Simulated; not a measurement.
# Cs2Au2, a composed functional: a self-consistent calculation at fixed positions

Program: an electronic-structure code (development build), plane waves with its own PAW datasets. The cell is strained, with displaced atoms. It was generated, and needn't be a real material.

## Input

Lengths are in Å, energies in eV and positions fractional. Keys for the starting density, mixing and convergence are left out.

```yaml
crystal:
  lattice:
    - [4.266981, 0.004478, -4.337861]
    - [-0.008838, 4.188854, -0.013317]
    - [4.214199, -0.022155, 4.285079]
  atoms:
    - { symbol: Cs, position: [0.001729, 0.494872, 0.47146] }
    - { symbol: Cs, position: [0.55289, 0.55471, 0.996812] }
    - { symbol: Au, position: [0.029883, 0.969547, 0.988187] }
    - { symbol: Au, position: [0.477683, 0.953844, 0.5048] }
kpoints:
  mp_grid: { grid: [3, 4, 3], shift: [0.5, 0.0, 0.5] }
magnetization:
  spin_polarized: false
scf:
  occupations: { method: gaussian, width: 0.0242 }
  lower_state_search: "off"
hamiltonian:
  pseudopotentials: { kind: paw }
  xc: { exchange: slater, correlation: none }
basis:
  ecutwfc: 420
```

## Result

- Free energy: -36001.2084 eV per cell, -9000.3021 eV per atom (its zero depends on the PAW datasets)
- Energy extrapolated to zero smearing: -36001.2084 eV per cell
- Valence electrons: 56
- k-points at the start of the run: 19
- Spin: not polarised

Electrons near each atom are the smooth valence density's integral over a sphere (radii in Å: Cs 1.40, Au 1.40). The spheres may overlap, only waves up to 11 Å⁻¹ are summed, and the values aren't ionic charges.

| Atom | Electrons |
|---|---|
| Cs 1 | 6.63 |
| Cs 2 | 6.63 |
| Au 3 | 17.70 |
| Au 4 | 17.70 |

Long-wave Fourier components of the smooth valence density, as its integral over the cell times exp(-iG·r), in electrons:

| h k l | d, Å | Re | Im |
|---|---|---|---|
| 1 0 0 | 6.084 | 0.23 | -3.42 |
| 0 0 1 | 6.009 | 0.06 | 0.71 |
| 1 0 -1 | 4.311 | 19.6 | 1.35 |
| 1 0 1 | 4.240 | 19.9 | 0.64 |
| 0 1 0 | 4.189 | 19.1 | 8.51 |
| 1 1 0 | 3.452 | 0.36 | -7.87 |
| 0 1 -1 | 3.448 | 0.78 | -1.80 |
| 1 -1 0 | 3.448 | -0.77 | -2.68 |
| 0 1 1 | 3.424 | 0.09 | 2.04 |
| 2 0 0 | 3.042 | 27.9 | -2.98 |
| 1 1 -1 | 3.014 | 27.5 | 2.05 |
| 0 0 2 | 3.005 | 29.0 | 2.17 |
| 1 -1 -1 | 2.995 | 27.9 | -7.20 |
| 1 -1 1 | 2.986 | 28.4 | -5.12 |

This state isn't known to be the ground state.
